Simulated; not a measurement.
# Ag4Cd4, PBEsol: a self-consistent calculation at fixed positions

Program: an electronic-structure code (development build), plane waves with its own PAW datasets. The cell is strained, with displaced atoms. It was generated, and needn't be a real material.

## Input

Lengths are in Å, energies in eV and positions fractional. Keys for the starting density, mixing and convergence are left out.

```yaml
crystal:
  lattice:
    - [6.663582, 3.313683, -0.051126]
    - [-0.060261, 6.747889, -0.00729]
    - [-0.02374, -0.003645, 3.360253]
  atoms:
    - { symbol: Ag, position: [0.987614, 0.010779, 0.993045] }
    - { symbol: Ag, position: [0.985877, 0.503946, 0.999891] }
    - { symbol: Ag, position: [0.506871, 0.260265, 0.988336] }
    - { symbol: Ag, position: [0.49992, 0.750837, 0.00731] }
    - { symbol: Cd, position: [0.249514, 0.128091, 0.498831] }
    - { symbol: Cd, position: [0.249891, 0.623537, 0.515053] }
    - { symbol: Cd, position: [0.749257, 0.374944, 0.499987] }
    - { symbol: Cd, position: [0.759022, 0.859583, 0.49603] }
kpoints:
  mp_grid: { grid: [3, 3, 5], shift: [0.0, 0.5, 0.0] }
magnetization:
  spin_polarized: false
scf:
  occupations: { method: fermi_dirac, width: 0.0233 }
  lower_state_search: "off"
hamiltonian:
  pseudopotentials: { kind: paw }
  xc: pbesol
basis:
  ecutwfc: 420
```

## Result

- Free energy: -62825.7835 eV per cell, -7853.2229 eV per atom (its zero depends on the PAW datasets)
- Energy extrapolated to zero smearing: -62825.7817 eV per cell
- Valence electrons: 156
- k-points at the start of the run: 23
- Spin: not polarised

Electrons near each atom are the smooth valence density's integral over a sphere (radii in Å: Ag 1.40, Cd 1.40). The spheres may overlap, only waves up to 11 Å⁻¹ are summed, and the values aren't ionic charges.

| Atom | Electrons |
|---|---|
| Ag 1 | 18.06 |
| Ag 2 | 18.09 |
| Ag 3 | 18.05 |
| Ag 4 | 18.06 |
| Cd 5 | 18.73 |
| Cd 6 | 18.74 |
| Cd 7 | 18.82 |
| Cd 8 | 18.78 |

Long-wave Fourier components of the smooth valence density, as its integral over the cell times exp(-iG·r), in electrons:

| h k l | d, Å | Re | Im |
|---|---|---|---|
| 1 0 0 | 6.692 | 0.91 | 3.60 |
| 0 1 0 | 6.069 | -2.68 | 0.10 |
| 1 1 0 | 5.982 | 1.02 | -1.13 |
| 1 -1 0 | 3.753 | 2.07 | -1.03 |
| 2 1 0 | 3.691 | -2.01 | -0.22 |
| 1 2 0 | 3.373 | -3.35 | -4.56 |
| 0 0 1 | 3.360 | -3.26 | 1.88 |
| 2 0 0 | 3.346 | -3.60 | 4.75 |
| 0 2 0 | 3.034 | -2.93 | -0.81 |
| 1 0 -1 | 3.020 | -2.23 | 2.42 |
| 2 2 0 | 2.991 | 1.58 | 4.72 |
| 1 0 1 | 2.986 | 0.63 | 2.79 |
| 0 1 1 | 2.945 | 1.23 | -1.73 |
| 1 1 -1 | 2.940 | 4.12 | -2.45 |

This state isn't known to be the ground state.
